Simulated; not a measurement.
# Y2Au, PBE: a self-consistent calculation at fixed positions

Program: an electronic-structure code (development build), plane waves with its own PAW datasets. The cell is a known structure type with other elements put in, then strained and with its atoms displaced. It was generated, and needn't be a real material.

## Input

Lengths are in Å, energies in eV and positions fractional. Keys for the starting density, mixing and convergence are left out.

```yaml
crystal:
  lattice:
    - [0.042993, 3.375754, 0.104511]
    - [3.440946, 0.042993, 0.051296]
    - [1.64984, 1.521667, -6.029636]
  atoms:
    - { symbol: "Y", position: [0.350489, 0.339969, 0.319486] }
    - { symbol: "Y", position: [0.641583, 0.652335, 0.688446] }
    - { symbol: Au, position: [0.006481, 0.011587, 0.001592] }
kpoints:
  mp_grid: { grid: [5, 5, 3], shift: [0.0, 0.0, 0.0] }
magnetization:
  spin_polarized: false
scf:
  occupations: { method: fermi_dirac }
  lower_state_search: "off"
hamiltonian:
  pseudopotentials: { kind: paw }
  xc: pbe
basis:
  ecutwfc: 420
```

## Result

- Free energy: -20847.8380 eV per cell, -6949.2793 eV per atom (its zero depends on the PAW datasets)
- Energy extrapolated to zero smearing: -20847.7695 eV per cell
- Valence electrons: 41
- k-points at the start of the run: 38
- Spin: not polarised

Electrons near each atom are the smooth valence density's integral over a sphere (radii in Å: Y 1.40, Au 1.40). The spheres may overlap, only waves up to 11 Å⁻¹ are summed, and the values aren't ionic charges.

| Atom | Electrons |
|---|---|
| Y 1 | 9.01 |
| Y 2 | 9.01 |
| Au 3 | 17.90 |

Long-wave Fourier components of the smooth valence density, as its integral over the cell times exp(-iG·r), in electrons:

| h k l | d, Å | Re | Im |
|---|---|---|---|
| 0 0 1 | 6.097 | 9.62 | 0.01 |
| 0 1 0 | 3.335 | 6.25 | -1.10 |
| 1 0 0 | 3.301 | 5.63 | -0.70 |
| 0 1 1 | 3.285 | 6.37 | -1.05 |
| 1 0 1 | 3.199 | 6.94 | -0.63 |
| 0 0 2 | 3.048 | 4.59 | 0.13 |
| 1 0 -1 | 2.676 | 19.2 | 0.12 |
| 0 1 -1 | 2.663 | 19.2 | -0.22 |
| 0 1 2 | 2.589 | 18.6 | -1.16 |
| 1 0 2 | 2.520 | 18.1 | -0.80 |
| 1 1 1 | 2.436 | 17.2 | -0.97 |
| 1 -1 0 | 2.379 | 16.7 | 0.30 |
| 1 1 0 | 2.314 | 6.37 | -1.11 |
| 1 -1 -1 | 2.234 | 5.97 | 0.29 |

This state isn't known to be the ground state.
